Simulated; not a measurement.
# Ga4Te8H4, a composed functional: a self-consistent calculation at fixed positions

Program: an electronic-structure code (development build), plane waves with its own PAW datasets. The cell is a known structure type with other elements put in, then strained and with its atoms displaced. It was generated, and needn't be a real material.

## Input

Lengths are in Å, energies in eV and positions fractional. Keys for the starting density, mixing and convergence are left out.

```yaml
crystal:
  lattice:
    - [6.491804, 0.090933, -0.029753]
    - [3.158436, -6.106861, -0.003372]
    - [0.683102, 0.027956, -10.105273]
  atoms:
    - { symbol: Ga, position: [0.326885, 0.745263, 0.416825] }
    - { symbol: Ga, position: [0.938184, 0.740183, 0.078198] }
    - { symbol: Ga, position: [0.667908, 0.266284, 0.579669] }
    - { symbol: Ga, position: [0.065847, 0.254591, 0.926245] }
    - { symbol: Te, position: [0.963812, 0.78027, 0.416576] }
    - { symbol: Te, position: [0.250781, 0.777036, 0.081455] }
    - { symbol: Te, position: [0.029355, 0.214839, 0.577771] }
    - { symbol: Te, position: [0.741725, 0.230743, 0.921276] }
    - { symbol: Te, position: [0.419678, 0.651803, 0.643286] }
    - { symbol: Te, position: [0.916654, 0.631373, 0.852535] }
    - { symbol: Te, position: [0.565159, 0.359578, 0.360829] }
    - { symbol: Te, position: [0.077882, 0.361699, 0.145104] }
    - { symbol: H, position: [0.413823, 0.881973, 0.365068] }
    - { symbol: H, position: [0.701694, 0.883983, 0.13925] }
    - { symbol: H, position: [0.580408, 0.117832, 0.629873] }
    - { symbol: H, position: [0.30625, 0.119841, 0.869242] }
kpoints:
  mp_grid: { grid: [3, 3, 2], shift: [0.0, 0.5, 0.0] }
magnetization:
  spin_polarized: false
scf:
  occupations: { method: fermi_dirac, width: 0.0569 }
  lower_state_search: "off"
hamiltonian:
  pseudopotentials: { kind: paw }
  xc: { exchange: r2scan, correlation: pbe }
total_charge: -2
basis:
  ecutwfc: 500
```

## Result

- Free energy: -71155.7632 eV per cell, -4447.2352 eV per atom (its zero depends on the PAW datasets)
- Energy extrapolated to zero smearing: -71155.7008 eV per cell
- Valence electrons: 186
- k-points at the start of the run: 10
- Spin: not polarised

Electrons near each atom are the smooth valence density's integral over a sphere (radii in Å: Ga 1.40, Te 1.40, H 0.66). The spheres may overlap, only waves up to 11 Å⁻¹ are summed, and the values aren't ionic charges.

| Atom | Electrons |
|---|---|
| Ga 1 | 13.04 |
| Ga 2 | 13.02 |
| Ga 3 | 13.07 |
| Ga 4 | 13.05 |
| Te 5 | 14.23 |
| Te 6 | 14.36 |
| Te 7 | 14.29 |
| Te 8 | 14.32 |
| Te 9 | 14.29 |
| Te 10 | 14.26 |
| Te 11 | 14.32 |
| Te 12 | 14.30 |
| H 13 | 0.81 |
| H 14 | 0.72 |
| H 15 | 0.76 |
| H 16 | 0.72 |

Long-wave Fourier components of the smooth valence density, as its integral over the cell times exp(-iG·r), in electrons:

| h k l | d, Å | Re | Im |
|---|---|---|---|
| 0 0 1 | 10.102 | -0.32 | -0.92 |
| 0 1 0 | 6.151 | -25.2 | 0.20 |
| 1 0 0 | 5.795 | 33.2 | -0.67 |
| 1 1 0 | 5.664 | 34.0 | -1.13 |
| 0 1 -1 | 5.262 | -17.8 | -0.19 |
| 0 1 1 | 5.245 | 14.9 | -1.07 |
| 1 0 1 | 5.177 | 17.8 | -0.71 |
| 1 1 1 | 5.075 | -17.4 | -0.34 |
| 0 0 2 | 5.051 | 39.5 | 0.15 |
| 1 0 -1 | 4.889 | 49.2 | 0.97 |
| 1 1 -1 | 4.816 | -49.5 | -0.76 |
| 1 0 2 | 3.939 | -3.00 | -0.73 |
| 0 1 -2 | 3.910 | 8.73 | -1.84 |
| 0 1 2 | 3.897 | 10.0 | -3.43 |

This state isn't known to be the ground state.
